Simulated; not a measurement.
# Zr2S2, a composed functional: a self-consistent calculation at fixed positions

Program: an electronic-structure code (development build), plane waves with its own PAW datasets. The cell matches entry 9008959 of the Crystallography Open Database, at 0.962 times its volume per atom.

## Input

Lengths are in Å, energies in eV and positions fractional. Keys for the starting density, mixing and convergence are left out.

```yaml
crystal:
  lattice:
    - [3.50447611, 0.0, 0.0]
    - [0.0, 3.50447611, 0.0]
    - [0.0, 0.0, 6.22908289]
  atoms:
    - { symbol: Zr, position: [0.0, 0.5, 0.19] }
    - { symbol: Zr, position: [0.5, 0.0, 0.81] }
    - { symbol: S, position: [0.0, 0.5, 0.69] }
    - { symbol: S, position: [0.5, 0.0, 0.31] }
kpoints:
  mp_grid: { grid: [5, 5, 3], shift: [0.0, 0.0, 0.0] }
magnetization:
  spin_polarized: false
scf:
  occupations: { method: fermi_dirac }
  lower_state_search: "off"
hamiltonian:
  pseudopotentials: { kind: paw }
  xc: { exchange: { slater: 0.87, rpbe: 0.13 }, correlation: vwn5 }
basis:
  ecutwfc: 420
```

## Result

- Free energy: -9955.8791 eV per cell, -2488.9698 eV per atom (its zero depends on the PAW datasets)
- Energy extrapolated to zero smearing: -9955.8433 eV per cell
- Valence electrons: 36
- k-points at the start of the run: 12
- Spin: not polarised

Electrons near each atom are the smooth valence density's integral over a sphere (radii in Å: Zr 1.40, S 1.32). The spheres may overlap, only waves up to 11 Å⁻¹ are summed, and the values aren't ionic charges.

| Atom | Electrons |
|---|---|
| Zr 1 | 10.08 |
| Zr 2 | 10.08 |
| S 3 | 5.50 |
| S 4 | 5.50 |

Long-wave Fourier components of the smooth valence density, as its integral over the cell times exp(-iG·r), in electrons:

| h k l | d, Å | Re | Im |
|---|---|---|---|
| 0 0 1 | 6.229 | 3.71 | 0.00 |
| 0 0 2 | 3.115 | -13.0 | 0.00 |
| 0 1 1 | 3.054 | 0.00 | 6.14 |
| 0 1 -1 | 3.054 | 0.00 | -6.14 |
| 1 0 1 | 3.054 | 0.00 | -6.14 |
| 1 0 -1 | 3.054 | 0.00 | 6.14 |
| 1 1 0 | 2.478 | -12.5 | 0.00 |
| 1 -1 0 | 2.478 | -12.5 | 0.00 |
| 0 1 2 | 2.328 | 0.00 | 7.74 |
| 0 1 -2 | 2.328 | 0.00 | -7.74 |
| 1 0 2 | 2.328 | 0.00 | -7.74 |
| 1 0 -2 | 2.328 | 0.00 | 7.74 |
| 1 1 1 | 2.303 | -1.91 | 0.00 |
| 1 1 -1 | 2.303 | -1.91 | 0.00 |

This state isn't known to be the ground state.
